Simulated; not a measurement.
# Rh3Pa, r2SCAN: a self-consistent calculation at fixed positions

Program: an electronic-structure code (development build), plane waves with its own PAW datasets. The cell is a known structure type with other elements put in, at an estimated volume. It was generated, and needn't be a real material.

## Input

Lengths are in Å, energies in eV and positions fractional. Keys for the starting density, mixing and convergence are left out.

```yaml
crystal:
  lattice:
    - [4.031061, 0.0, 0.0]
    - [0.0, 4.031061, 0.0]
    - [0.0, 0.0, 4.031061]
  atoms:
    - { symbol: Rh, position: [0.0, 0.5, 0.5] }
    - { symbol: Rh, position: [0.5, 0.0, 0.5] }
    - { symbol: Rh, position: [0.5, 0.5, 0.0] }
    - { symbol: Pa, position: [0.0, 0.0, 0.0] }
kpoints:
  mp_grid: { grid: [5, 5, 5], shift: [0.5, 0.5, 0.5] }
magnetization:
  spin_polarized: false
scf:
  occupations: { method: fermi_dirac }
  lower_state_search: "off"
hamiltonian:
  pseudopotentials: { kind: paw }
  xc: r2scan
basis:
  ecutwfc: 500
```

## Result

- Free energy: -32907.1401 eV per cell, -8226.7850 eV per atom (its zero depends on the PAW datasets)
- Energy extrapolated to zero smearing: -32907.0865 eV per cell
- Valence electrons: 64
- k-points at the start of the run: 10
- Spin: not polarised

Electrons near each atom are the smooth valence density's integral over a sphere (radii in Å: Rh 1.40, Pa 1.40). The spheres may overlap, only waves up to 11 Å⁻¹ are summed, and the values aren't ionic charges.

| Atom | Electrons |
|---|---|
| Rh 1 | 16.46 |
| Rh 2 | 16.46 |
| Rh 3 | 16.46 |
| Pa 4 | 9.92 |

Long-wave Fourier components of the smooth valence density, as its integral over the cell times exp(-iG·r), in electrons:

| h k l | d, Å | Re | Im |
|---|---|---|---|
| 0 0 1 | 4.031 | -5.91 | 0.00 |
| 0 1 0 | 4.031 | -5.91 | 0.00 |
| 1 0 0 | 4.031 | -5.91 | 0.00 |
| 0 1 1 | 2.850 | -6.06 | 0.00 |
| 0 1 -1 | 2.850 | -6.06 | 0.00 |
| 1 0 1 | 2.850 | -6.06 | 0.00 |
| 1 0 -1 | 2.850 | -6.06 | 0.00 |
| 1 1 0 | 2.850 | -6.06 | 0.00 |
| 1 -1 0 | 2.850 | -6.06 | 0.00 |
| 1 1 1 | 2.327 | 27.2 | 0.00 |
| 1 1 -1 | 2.327 | 27.2 | 0.00 |
| 1 -1 1 | 2.327 | 27.2 | 0.00 |
| 1 -1 -1 | 2.327 | 27.2 | 0.00 |
| 0 0 2 | 2.015 | 21.8 | 0.00 |

This state isn't known to be the ground state.
